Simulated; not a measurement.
# Cr4O6, a composed functional: a self-consistent calculation at fixed positions

Program: an electronic-structure code (development build), plane waves with its own PAW datasets. The cell is strained, with displaced atoms. It was generated, and needn't be a real material.

## Input

Lengths are in Å, energies in eV and positions fractional. Keys for the starting density, mixing and convergence are left out.

```yaml
crystal:
  lattice:
    - [5.46946175, 0.03889321, 0.00483111]
    - [3.16900979, 4.41217199, 0.0610052]
    - [3.15244844, 1.67666478, 4.09666597]
  atoms:
    - { symbol: Cr, position: [0.12027967, 0.10415816, 0.08291162] }
    - { symbol: Cr, position: [0.41356736, 0.42315718, 0.3856049] }
    - { symbol: Cr, position: [0.89039212, 0.91149919, 0.89881906] }
    - { symbol: Cr, position: [0.61322796, 0.58757672, 0.5955252] }
    - { symbol: O, position: [0.69908501, 0.8080299, 0.24203518] }
    - { symbol: O, position: [0.23314662, 0.69077089, 0.81966463] }
    - { symbol: O, position: [0.82278664, 0.23851785, 0.70819252] }
    - { symbol: O, position: [0.28957575, 0.21732005, 0.75413858] }
    - { symbol: O, position: [0.73542829, 0.3235807, 0.1638618] }
    - { symbol: O, position: [0.18694336, 0.73402907, 0.32414891] }
kpoints:
  mp_grid: { grid: [3, 3, 3], shift: [0, 0, 0] }
magnetization:
  spin_polarized: false
scf:
  occupations: { method: fermi_dirac }
hamiltonian:
  pseudopotentials: { kind: paw }
  xc:
    exchange: pbe
    correlation: pbe
    exx: { coeff: 0.35, omega: 0.178 }
total_charge: -1
basis:
  ecutwfc: 420
```

## Result

The hybrid ran on the mesh above. Its free energy and density were then corrected to a 4×5×5 mesh, by adding the change that a PBE run showed between the two meshes.

- Free energy: -16861.1580 eV per cell, -1686.1158 eV per atom (its zero depends on the PAW datasets)
- Valence electrons: 93
- k-points at the start of the run: 14
- Spin: not polarised

Electrons near each atom are the smooth valence density's integral over a sphere (radii in Å: Cr 1.40, O 0.95). The spheres may overlap, only waves up to 11 Å⁻¹ are summed, and the values aren't ionic charges.

| Atom | Electrons |
|---|---|
| Cr 1 | 18.27 |
| Cr 2 | 19.56 |
| Cr 3 | 19.82 |
| Cr 4 | 18.08 |
| O 5 | 6.65 |
| O 6 | 6.35 |
| O 7 | 6.94 |
| O 8 | 6.77 |
| O 9 | 6.47 |
| O 10 | 6.76 |

Long-wave Fourier components of the smooth valence density, as its integral over the cell times exp(-iG·r), in electrons:

| h k l | d, Å | Re | Im |
|---|---|---|---|
| 1 1 1 | 4.642 | -1.26 | -0.06 |
| 1 0 0 | 4.129 | 0.15 | 0.68 |
| 0 0 1 | 4.072 | 2.63 | 0.62 |
| 0 1 0 | 4.048 | -2.53 | -0.30 |
| 0 1 1 | 3.666 | 25.1 | -0.52 |
| 1 1 0 | 3.641 | 21.7 | -0.02 |
| 1 0 1 | 3.614 | 19.8 | 3.03 |
| 2 1 1 | 2.714 | -35.3 | 4.77 |
| 1 1 2 | 2.692 | -33.8 | -0.73 |
| 1 2 1 | 2.689 | -33.2 | 2.79 |
| 1 0 -1 | 2.489 | 24.0 | -4.04 |
| 1 -1 0 | 2.470 | 25.3 | 0.02 |
| 0 1 -1 | 2.438 | 22.9 | -4.44 |
| 1 2 2 | 2.338 | -1.60 | -0.38 |

This state isn't known to be the ground state.
